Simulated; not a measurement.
# Mo2S4, PBE: a self-consistent calculation at fixed positions

Program: an electronic-structure code (development build), plane waves with its own PAW datasets. The cell is a slab in vacuum. It was generated, and needn't be a real material.

## Input

Lengths are in Å, energies in eV and positions fractional. Keys for the starting density, mixing and convergence are left out.

```yaml
crystal:
  lattice:
    - [5.543046, 0.0, 0.0]
    - [0.496234, 11.902606, 0.0]
    - [0.0, 0.0, 14.123392]
  atoms:
    - { symbol: Mo, position: [0.584585, 0.258492, 0.047961] }
    - { symbol: Mo, position: [0.926662, 0.741791, 0.064571] }
    - { symbol: S, position: [0.564851, 0.611902, 0.055183] }
    - { symbol: S, position: [0.925297, 0.112679, 0.053756] }
    - { symbol: S, position: [0.576973, 0.881527, 0.054286] }
    - { symbol: S, position: [0.88721, 0.373879, 0.054022] }
kpoints:
  mp_grid: { grid: [3, 2, 1], shift: [0.5, 0.5, 0.0] }
magnetization:
  spin_polarized: false
scf:
  occupations: { method: fermi_dirac }
  lower_state_search: "off"
hamiltonian:
  pseudopotentials: { kind: paw }
  xc: pbe
basis:
  ecutwfc: 420
```

## Result

- Free energy: -13508.9315 eV per cell, -2251.4886 eV per atom (its zero depends on the PAW datasets)
- Energy extrapolated to zero smearing: -13508.5933 eV per cell
- Valence electrons: 52
- k-points at the start of the run: 3
- Spin: not polarised

Electrons near each atom are the smooth valence density's integral over a sphere (radii in Å: Mo 1.40, S 1.32). The spheres may overlap, only waves up to 11 Å⁻¹ are summed, and the values aren't ionic charges.

| Atom | Electrons |
|---|---|
| Mo 1 | 12.32 |
| Mo 2 | 12.08 |
| S 3 | 4.96 |
| S 4 | 4.98 |
| S 5 | 4.96 |
| S 6 | 5.17 |

Long-wave Fourier components of the smooth valence density, as its integral over the cell times exp(-iG·r), in electrons:

| h k l | d, Å | Re | Im |
|---|---|---|---|
| 0 0 1 | 14.123 | 47.1 | -17.1 |
| 0 1 0 | 11.903 | -1.17 | -0.18 |
| 0 1 1 | 9.101 | 0.14 | -0.21 |
| 0 1 -1 | 9.101 | -2.25 | -1.05 |
| 0 0 2 | 7.062 | 34.4 | -28.7 |
| 0 1 2 | 6.073 | 1.00 | -0.99 |
| 0 1 -2 | 6.073 | -2.52 | -2.44 |
| 0 2 0 | 5.951 | -21.1 | 0.06 |
| 1 0 0 | 5.538 | -0.44 | 20.7 |
| 0 2 1 | 5.484 | -19.3 | 7.22 |
| 0 2 -1 | 5.484 | -19.1 | -7.00 |
| 1 0 1 | 5.156 | 6.08 | 18.1 |
| 1 0 -1 | 5.156 | -7.47 | 19.5 |
| 1 1 0 | 5.103 | 2.56 | 7.46 |

This state isn't known to be the ground state.
